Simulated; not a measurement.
# Hg6Se4Cl4, a composed functional: a self-consistent calculation at fixed positions

Program: an electronic-structure code (development build), plane waves with its own PAW datasets. The cell is a known structure type with other elements put in, at an estimated volume. It was generated, and needn't be a real material.

## Input

Lengths are in Å, energies in eV and positions fractional. Keys for the starting density, mixing and convergence are left out.

```yaml
crystal:
  lattice:
    - [-4.504325, 4.504325, 4.504325]
    - [4.504325, -4.504325, 4.504325]
    - [4.504325, 4.504325, -4.504325]
  atoms:
    - { symbol: Hg, position: [0.25, 0.5529, 0.3029] }
    - { symbol: Hg, position: [0.75, 0.9471, 0.1971] }
    - { symbol: Hg, position: [0.3029, 0.25, 0.5529] }
    - { symbol: Hg, position: [0.1971, 0.75, 0.9471] }
    - { symbol: Hg, position: [0.5529, 0.3029, 0.25] }
    - { symbol: Hg, position: [0.9471, 0.1971, 0.75] }
    - { symbol: Se, position: [0.5418, 0.5418, 0.5418] }
    - { symbol: Se, position: [0.5, 0.0, 0.9582] }
    - { symbol: Se, position: [0.9582, 0.5, 0.0] }
    - { symbol: Se, position: [0.0, 0.9582, 0.5] }
    - { symbol: Cl, position: [0.0214, 0.0214, 0.0214] }
    - { symbol: Cl, position: [0.5, 0.0, 0.4786] }
    - { symbol: Cl, position: [0.4786, 0.5, 0.0] }
    - { symbol: Cl, position: [0.0, 0.4786, 0.5] }
kpoints:
  mp_grid: { grid: [3, 3, 3], shift: [0.0, 0.0, 0.0] }
magnetization:
  spin_polarized: false
scf:
  occupations: { method: fermi_dirac }
  lower_state_search: "off"
hamiltonian:
  pseudopotentials: { kind: paw }
  xc: { exchange: r2scan, correlation: pbesol }
basis:
  ecutwfc: 500
```

## Result

- Free energy: -109342.5006 eV per cell, -7810.1786 eV per atom (its zero depends on the PAW datasets)
- Energy extrapolated to zero smearing: -109342.5006 eV per cell
- Valence electrons: 212
- k-points at the start of the run: 4
- Spin: not polarised

Electrons near each atom are the smooth valence density's integral over a sphere (radii in Å: Hg 1.40, Se 1.40, Cl 1.28). The spheres may overlap, only waves up to 11 Å⁻¹ are summed, and the values aren't ionic charges.

| Atom | Electrons |
|---|---|
| Hg 1 | 18.60 |
| Hg 2 | 18.60 |
| Hg 3 | 18.60 |
| Hg 4 | 18.60 |
| Hg 5 | 18.60 |
| Hg 6 | 18.60 |
| Se 7 | 15.20 |
| Se 8 | 15.20 |
| Se 9 | 15.20 |
| Se 10 | 15.20 |
| Cl 11 | 6.22 |
| Cl 12 | 6.22 |
| Cl 13 | 6.22 |
| Cl 14 | 6.22 |

Long-wave Fourier components of the smooth valence density, as its integral over the cell times exp(-iG·r), in electrons:

| h k l | d, Å | Re | Im |
|---|---|---|---|
| 0 0 1 | 6.370 | 0.00 | -16.1 |
| 0 1 0 | 6.370 | 0.00 | -16.1 |
| 0 1 -1 | 6.370 | 0.00 | 16.1 |
| 1 0 0 | 6.370 | 0.00 | -16.1 |
| 1 0 -1 | 6.370 | 0.00 | -16.1 |
| 1 -1 0 | 6.370 | 0.00 | 16.1 |
| 1 1 -1 | 4.504 | -55.3 | 0.00 |
| 1 -1 1 | 4.504 | -55.3 | 0.00 |
| 1 -1 -1 | 4.504 | -55.3 | 0.00 |
| 0 1 1 | 3.678 | 15.8 | 29.3 |
| 0 1 -2 | 3.678 | 15.8 | 29.3 |
| 1 0 1 | 3.678 | 15.8 | 29.3 |
| 1 0 -2 | 3.678 | -15.8 | -29.3 |
| 1 -2 0 | 3.678 | 15.8 | 29.3 |

This state isn't known to be the ground state.
